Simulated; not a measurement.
# Sb2Ti6B, PBE: a self-consistent calculation at fixed positions

Program: an electronic-structure code (development build), plane waves with its own PAW datasets. The cell is a known structure type with other elements put in, then strained and with its atoms displaced. It was generated, and needn't be a real material.

## Input

Lengths are in Å, energies in eV and positions fractional. Keys for the starting density, mixing and convergence are left out.

```yaml
crystal:
  lattice:
    - [3.602688, 6.356283, -0.011192]
    - [-3.622632, 6.367798, 0.095302]
    - [-0.05226, 0.023831, 3.542147]
  atoms:
    - { symbol: Sb, position: [0.342067, 0.336009, 0.510135] }
    - { symbol: Sb, position: [0.661994, 0.663111, 0.495102] }
    - { symbol: Ti, position: [0.593349, 0.401488, 0.023903] }
    - { symbol: Ti, position: [0.405847, 0.99325, 0.005468] }
    - { symbol: Ti, position: [0.006281, 0.595002, 0.008518] }
    - { symbol: Ti, position: [0.225597, 0.762874, 0.514374] }
    - { symbol: Ti, position: [0.749349, 0.010074, 0.503126] }
    - { symbol: Ti, position: [0.978577, 0.249585, 0.52506] }
    - { symbol: B, position: [0.00246, 0.996315, 0.004241] }
kpoints:
  mp_grid: { grid: [3, 3, 5], shift: [0.0, 0.5, 0.0] }
magnetization:
  spin_polarized: false
scf:
  occupations: { method: gaussian, width: 0.0152 }
  lower_state_search: "off"
hamiltonian:
  pseudopotentials: { kind: paw }
  xc: pbe
basis:
  ecutwfc: 420
```

## Result

- Free energy: -28126.4744 eV per cell, -3125.1638 eV per atom (its zero depends on the PAW datasets)
- Energy extrapolated to zero smearing: -28126.4742 eV per cell
- Valence electrons: 105
- k-points at the start of the run: 23
- Spin: not polarised

Electrons near each atom are the smooth valence density's integral over a sphere (radii in Å: Sb 1.40, Ti 1.40, B 1.15). The spheres may overlap, only waves up to 11 Å⁻¹ are summed, and the values aren't ionic charges.

| Atom | Electrons |
|---|---|
| Sb 1 | 13.45 |
| Sb 2 | 13.43 |
| Ti 3 | 10.86 |
| Ti 4 | 10.75 |
| Ti 5 | 10.76 |
| Ti 6 | 10.82 |
| Ti 7 | 10.81 |
| Ti 8 | 10.78 |
| B 9 | 2.56 |

Long-wave Fourier components of the smooth valence density, as its integral over the cell times exp(-iG·r), in electrons:

| h k l | d, Å | Re | Im |
|---|---|---|---|
| 1 1 0 | 6.362 | -2.88 | 1.35 |
| 0 1 0 | 6.289 | -6.25 | -0.42 |
| 1 0 0 | 6.274 | -6.36 | 1.22 |
| 1 2 0 | 3.662 | 4.68 | -2.86 |
| 2 1 0 | 3.653 | 7.20 | 1.32 |
| 1 -1 0 | 3.611 | 1.20 | -2.34 |
| 0 0 1 | 3.541 | -18.3 | 0.52 |
| 2 2 0 | 3.181 | -4.98 | 0.67 |
| 0 2 0 | 3.144 | -1.86 | 1.05 |
| 2 0 0 | 3.137 | -0.52 | -0.80 |
| 0 1 1 | 3.129 | -1.11 | 1.74 |
| 1 1 1 | 3.111 | -3.62 | -0.42 |
| 1 0 -1 | 3.109 | -3.66 | -3.48 |
| 1 1 -1 | 3.076 | -4.22 | -0.59 |

This state isn't known to be the ground state.
